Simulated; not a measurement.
# SiSe4Na3, a composed functional: a self-consistent calculation at fixed positions

Program: an electronic-structure code (development build), plane waves with its own PAW datasets. The cell is a known structure type with other elements put in, at an estimated volume. It was generated, and needn't be a real material.

## Input

Lengths are in Å, energies in eV and positions fractional. Keys for the starting density, mixing and convergence are left out.

```yaml
crystal:
  lattice:
    - [-3.697086, 3.697086, 3.697086]
    - [3.697086, -3.697086, 3.697086]
    - [3.697086, 3.697086, -3.697086]
  atoms:
    - { symbol: Si, position: [0.0, 0.0, 0.0] }
    - { symbol: Se, position: [0.3804, 0.3804, 0.3804] }
    - { symbol: Se, position: [0.6196, 0.0, 0.0] }
    - { symbol: Se, position: [0.0, 0.0, 0.6196] }
    - { symbol: Se, position: [0.0, 0.6196, 0.0] }
    - { symbol: Na, position: [0.0, 0.5, 0.5] }
    - { symbol: Na, position: [0.5, 0.0, 0.5] }
    - { symbol: Na, position: [0.5, 0.5, 0.0] }
kpoints:
  mp_grid: { grid: [2, 2, 2], shift: [0, 0, 0] }
magnetization:
  spin_polarized: false
scf:
  occupations: { method: fermi_dirac }
hamiltonian:
  pseudopotentials: { kind: paw }
  xc: { exchange: pbe, correlation: pbe, exx: { coeff: 0.17 } }
basis:
  ecutwfc: 420
```

## Result

The hybrid ran on the mesh above. Its free energy and density were then corrected to a 4×4×4 mesh, by adding the change that a PBE run showed between the two meshes.

- Free energy: -26982.1723 eV per cell, -3372.7715 eV per atom (its zero depends on the PAW datasets)
- Valence electrons: 95
- k-points at the start of the run: 3
- Spin: not polarised

Electrons near each atom are the smooth valence density's integral over a sphere (radii in Å: Si 1.40, Se 1.40, Na 1.40). The spheres may overlap, only waves up to 11 Å⁻¹ are summed, and the values aren't ionic charges.

| Atom | Electrons |
|---|---|
| Si 1 | 3.18 |
| Se 2 | 14.94 |
| Se 3 | 14.94 |
| Se 4 | 14.94 |
| Se 5 | 14.94 |
| Na 6 | 8.19 |
| Na 7 | 8.19 |
| Na 8 | 8.19 |

Long-wave Fourier components of the smooth valence density, as its integral over the cell times exp(-iG·r), in electrons:

| h k l | d, Å | Re | Im |
|---|---|---|---|
| 1 0 -1 | 5.229 | 2.15 | 0.00 |
| 1 -1 0 | 5.229 | 2.15 | 0.00 |
| 0 0 1 | 5.229 | 2.15 | 0.00 |
| 0 1 0 | 5.229 | 2.15 | 0.00 |
| 0 1 -1 | 5.229 | 2.15 | 0.00 |
| 1 0 0 | 5.229 | 2.15 | 0.00 |
| 1 -1 -1 | 3.697 | -12.8 | 0.00 |
| 1 1 -1 | 3.697 | -12.8 | 0.00 |
| 1 -1 1 | 3.697 | -12.8 | 0.00 |
| 0 1 1 | 3.019 | -10.0 | 25.9 |
| 0 1 -2 | 3.019 | -10.0 | 25.9 |
| 0 2 -1 | 3.019 | -10.0 | -25.9 |
| 1 0 1 | 3.019 | -10.0 | 25.9 |
| 1 0 -2 | 3.019 | -10.0 | 25.9 |

This state isn't known to be the ground state.
